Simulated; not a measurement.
# N4Cu2Sr2, r2SCAN: a self-consistent calculation at fixed positions

Program: an electronic-structure code (development build), plane waves with its own PAW datasets. The cell is a known structure type with other elements put in, at an estimated volume. It was generated, and needn't be a real material.

## Input

Lengths are in Å, energies in eV and positions fractional. Keys for the starting density, mixing and convergence are left out.

```yaml
crystal:
  lattice:
    - [3.583326, 0.0, 0.0]
    - [1.791663, -8.185373, 0.0]
    - [0.0, 0.0, -3.896316]
  atoms:
    - { symbol: "N", position: [0.942, 0.116, 0.75] }
    - { symbol: "N", position: [0.058, 0.884, 0.25] }
    - { symbol: "N", position: [0.181, 0.638, 0.75] }
    - { symbol: "N", position: [0.819, 0.362, 0.25] }
    - { symbol: Cu, position: [0.062, 0.876, 0.75] }
    - { symbol: Cu, position: [0.938, 0.124, 0.25] }
    - { symbol: Sr, position: [0.32, 0.36, 0.75] }
    - { symbol: Sr, position: [0.68, 0.64, 0.25] }
kpoints:
  mp_grid: { grid: [5, 3, 5], shift: [0.0, 0.5, 0.5] }
magnetization:
  spin_polarized: false
scf:
  occupations: { method: methfessel_paxton, width: 0.0133 }
  lower_state_search: "off"
hamiltonian:
  pseudopotentials: { kind: paw }
  xc: r2scan
basis:
  ecutwfc: 500
```

## Result

- Free energy: -21909.2486 eV per cell, -2738.6561 eV per atom (its zero depends on the PAW datasets)
- Energy extrapolated to zero smearing: -21909.2485 eV per cell
- Valence electrons: 78
- k-points at the start of the run: 24
- Spin: not polarised

Electrons near each atom are the smooth valence density's integral over a sphere (radii in Å: N 1.02, Cu 1.40, Sr 1.40). The spheres may overlap, only waves up to 11 Å⁻¹ are summed, and the values aren't ionic charges.

| Atom | Electrons |
|---|---|
| N 1 | 4.72 |
| N 2 | 4.72 |
| N 3 | 4.74 |
| N 4 | 4.74 |
| Cu 5 | 19.17 |
| Cu 6 | 19.17 |
| Sr 7 | 8.26 |
| Sr 8 | 8.26 |

Long-wave Fourier components of the smooth valence density, as its integral over the cell times exp(-iG·r), in electrons:

| h k l | d, Å | Re | Im |
|---|---|---|---|
| 0 1 0 | 8.185 | 15.5 | 0.00 |
| 0 2 0 | 4.093 | -2.40 | 0.00 |
| 0 1 1 | 3.518 | -13.8 | 0.00 |
| 0 1 -1 | 3.518 | 13.8 | 0.00 |
| 1 0 0 | 3.501 | 34.0 | 0.00 |
| 1 1 0 | 3.501 | 34.0 | 0.00 |
| 1 2 0 | 2.995 | 16.7 | 0.00 |
| 1 -1 0 | 2.995 | 16.7 | 0.00 |
| 0 2 1 | 2.822 | -23.6 | 0.00 |
| 0 2 -1 | 2.822 | 23.6 | 0.00 |
| 0 3 0 | 2.728 | -9.89 | 0.00 |
| 1 0 1 | 2.604 | 20.6 | 0.00 |
| 1 0 -1 | 2.604 | -20.6 | 0.00 |
| 1 1 1 | 2.604 | -20.6 | 0.00 |

This state isn't known to be the ground state.
